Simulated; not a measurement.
# Cs2Ni2Br6, PBE: a self-consistent calculation at fixed positions

Program: an electronic-structure code (development build), plane waves with its own PAW datasets. The cell is a slab in vacuum. It was generated, and needn't be a real material.

## Input

Lengths are in Å, energies in eV and positions fractional. Keys for the starting density, mixing and convergence are left out.

```yaml
crystal:
  lattice:
    - [6.299653, 0.0, 0.0]
    - [-0.370377, 7.360138, 0.0]
    - [0.0, 0.0, 16.939786]
  atoms:
    - { symbol: Cs, position: [0.780622, 0.229492, 0.324476] }
    - { symbol: Cs, position: [0.291554, 0.282026, 0.064643] }
    - { symbol: Ni, position: [0.012766, 0.761865, 0.18203] }
    - { symbol: Ni, position: [0.455316, 0.749739, 0.186822] }
    - { symbol: Br, position: [0.226823, 0.001389, 0.239187] }
    - { symbol: Br, position: [0.765398, 0.741292, 0.305546] }
    - { symbol: Br, position: [0.232433, 0.510262, 0.23897] }
    - { symbol: Br, position: [0.737885, 0.513626, 0.128774] }
    - { symbol: Br, position: [0.207401, 0.734462, 0.071888] }
    - { symbol: Br, position: [0.766094, 0.98904, 0.135048] }
kpoints:
  mp_grid: { grid: [3, 3, 1], shift: [0.0, 0.0, 0.0] }
magnetization:
  spin_polarized: false
scf:
  occupations: { method: fermi_dirac }
  lower_state_search: "off"
hamiltonian:
  pseudopotentials: { kind: paw }
  xc: pbe
basis:
  ecutwfc: 420
```

## Result

- Free energy: -39727.6392 eV per cell, -3972.7639 eV per atom (its zero depends on the PAW datasets)
- Energy extrapolated to zero smearing: -39727.4504 eV per cell
- Valence electrons: 96
- k-points at the start of the run: 5
- Spin: not polarised

Electrons near each atom are the smooth valence density's integral over a sphere (radii in Å: Cs 1.40, Ni 1.38, Br 1.40). The spheres may overlap, only waves up to 11 Å⁻¹ are summed, and the values aren't ionic charges.

| Atom | Electrons |
|---|---|
| Cs 1 | 6.67 |
| Cs 2 | 6.68 |
| Ni 3 | 17.62 |
| Ni 4 | 17.28 |
| Br 5 | 6.13 |
| Br 6 | 6.04 |
| Br 7 | 6.13 |
| Br 8 | 6.07 |
| Br 9 | 6.20 |
| Br 10 | 6.08 |

Long-wave Fourier components of the smooth valence density, as the integral over the cell of the density times exp(-iG·r), in electrons:

| h k l | d, Å | Re | Im |
|---|---|---|---|
| 0 0 1 | 16.940 | 32.3 | -76.9 |
| 0 0 2 | 8.470 | -37.3 | -40.0 |
| 0 1 0 | 7.360 | -0.20 | 33.4 |
| 0 1 1 | 6.750 | 29.4 | 13.2 |
| 0 1 -1 | 6.750 | -32.9 | 15.1 |
| 1 0 0 | 6.292 | 3.84 | -5.47 |
| 1 0 1 | 5.898 | -2.24 | -14.2 |
| 1 0 -1 | 5.898 | 2.07 | -7.29 |
| 0 0 3 | 5.647 | -27.4 | 7.22 |
| 0 1 2 | 5.556 | 23.2 | -22.8 |
| 0 1 -2 | 5.556 | -28.5 | -24.6 |
| 1 0 2 | 5.051 | -13.4 | -1.12 |
| 1 0 -2 | 5.051 | 8.91 | -0.95 |
| 1 -1 0 | 4.906 | -2.55 | -0.80 |

This state isn't known to be the ground state. Spin polarisation was switched off, and a magnetic state may lie much lower.
